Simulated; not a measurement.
# SrN2C, PBE: a self-consistent calculation at fixed positions

Program: an electronic-structure code (development build), plane waves with its own PAW datasets. The cell matches entry 2204347 of the Crystallography Open Database, at 0.976 times its volume per atom.

## Input

Lengths are in Å, energies in eV and positions fractional. Keys for the starting density, mixing and convergence are left out.

```yaml
crystal:
  lattice:
    - [1.970781, 3.413491, 0.0]
    - [-1.970781, 3.413491, 0.0]
    - [-1.970781, 1.137827, 4.969442]
  atoms:
    - { symbol: Sr, position: [0.5, 0.0, 0.5001] }
    - { symbol: "N", position: [0.082, 0.836, 0.246] }
    - { symbol: "N", position: [0.918, 0.164, 0.754] }
    - { symbol: C, position: [0.0, 0.0, 0.0] }
kpoints:
  mp_grid: { grid: [5, 6, 4], shift: [0.0, 0.0, 0.0] }
magnetization:
  spin_polarized: false
scf:
  occupations: { method: fermi_dirac }
  lower_state_search: "off"
hamiltonian:
  pseudopotentials: { kind: paw }
  xc: pbe
basis:
  ecutwfc: 420
```

## Result

- Free energy: -4566.5204 eV per cell, -1141.6301 eV per atom (its zero depends on the PAW datasets)
- Energy extrapolated to zero smearing: -4566.5204 eV per cell
- Valence electrons: 24
- k-points at the start of the run: 62
- Spin: not polarised

Electrons near each atom are the smooth valence density's integral over a sphere (radii in Å: Sr 1.40, N 1.02, C 1.06). The spheres may overlap, only waves up to 11 Å⁻¹ are summed, and the values aren't ionic charges.

| Atom | Electrons |
|---|---|
| Sr 1 | 8.09 |
| N 2 | 5.37 |
| N 3 | 5.37 |
| C 4 | 5.31 |

Long-wave Fourier components of the smooth valence density, as the integral over the cell of the density times exp(-iG·r), in electrons:

| h k l | d, Å | Re | Im |
|---|---|---|---|
| 0 0 1 | 4.969 | -3.89 | 0.00 |
| 0 1 1 | 3.327 | 3.77 | 0.00 |
| 1 1 0 | 3.327 | 3.77 | 0.00 |
| 1 0 0 | 3.327 | 3.77 | 0.00 |
| 0 1 0 | 3.104 | 10.8 | 0.00 |
| 1 1 1 | 3.104 | 10.8 | 0.00 |
| 1 0 -1 | 3.104 | 10.8 | 0.00 |
| 1 0 1 | 2.517 | 2.60 | 0.00 |
| 1 1 -1 | 2.517 | 2.60 | 0.00 |
| 0 1 2 | 2.517 | 2.60 | 0.00 |
| 0 0 2 | 2.485 | -0.57 | 0.00 |
| 0 1 -1 | 2.246 | -5.95 | 0.00 |
| 1 0 -2 | 2.246 | -5.95 | 0.00 |
| 1 1 2 | 2.246 | -5.95 | 0.00 |

This state isn't known to be the ground state.
